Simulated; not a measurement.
# Cu2Bi2Ba2, PBE: a self-consistent calculation at fixed positions

Program: an electronic-structure code (development build), plane waves with its own PAW datasets. The cell is strained, with displaced atoms. It was generated, and needn't be a real material.

## Input

Lengths are in Å, energies in eV and positions fractional. Keys for the starting density, mixing and convergence are left out.

```yaml
crystal:
  lattice:
    - [4.643173, -0.040089, 0.058111]
    - [-2.356305, 4.107031, -0.060333]
    - [0.11605, -0.072125, 9.396726]
  atoms:
    - { symbol: Cu, position: [0.314564, 0.646495, 0.744076] }
    - { symbol: Cu, position: [0.665538, 0.325996, 0.245542] }
    - { symbol: Bi, position: [0.312877, 0.653279, 0.25139] }
    - { symbol: Bi, position: [0.646149, 0.334338, 0.759955] }
    - { symbol: Ba, position: [0.98456, 0.982629, 0.001261] }
    - { symbol: Ba, position: [0.003245, 0.019236, 0.499036] }
kpoints:
  mp_grid: { grid: [5, 5, 2], shift: [0.5, 0.0, 0.5] }
magnetization:
  spin_polarized: false
scf:
  occupations: { method: fermi_dirac }
  lower_state_search: "off"
hamiltonian:
  pseudopotentials: { kind: paw }
  xc: pbe
basis:
  ecutwfc: 420
```

## Result

- Free energy: -49945.7809 eV per cell, -8324.2968 eV per atom (its zero depends on the PAW datasets)
- Energy extrapolated to zero smearing: -49945.7707 eV per cell
- Valence electrons: 88
- k-points at the start of the run: 25
- Spin: not polarised

Electrons near each atom are the smooth valence density's integral over a sphere (radii in Å: Cu 1.40, Bi 1.40, Ba 1.40). The spheres may overlap, only waves up to 11 Å⁻¹ are summed, and the values aren't ionic charges.

| Atom | Electrons |
|---|---|
| Cu 1 | 18.43 |
| Cu 2 | 18.43 |
| Bi 3 | 13.05 |
| Bi 4 | 13.05 |
| Ba 5 | 7.39 |
| Ba 6 | 7.36 |

Long-wave Fourier components of the smooth valence density, as the integral over the cell of the density times exp(-iG·r), in electrons:

| h k l | d, Å | Re | Im |
|---|---|---|---|
| 0 0 1 | 9.394 | 0.59 | -0.15 |
| 0 0 2 | 4.697 | -44.1 | -0.62 |
| 0 1 0 | 4.086 | -18.1 | -2.01 |
| 1 -1 0 | 4.066 | -15.7 | 0.01 |
| 1 0 0 | 4.007 | -14.4 | -1.84 |
| 1 -1 1 | 3.771 | -10.0 | 0.08 |
| 0 1 -1 | 3.768 | 10.1 | 1.36 |
| 0 1 1 | 3.727 | -10.4 | -2.10 |
| 1 0 1 | 3.704 | 11.2 | 1.61 |
| 1 -1 -1 | 3.692 | 9.93 | -4.20 |
| 1 0 -1 | 3.667 | -11.9 | 2.47 |
| 0 0 3 | 3.131 | -0.89 | 0.02 |
| 1 -1 2 | 3.119 | 31.1 | 1.10 |
| 0 1 -2 | 3.106 | 30.8 | 1.21 |

This state isn't known to be the ground state.
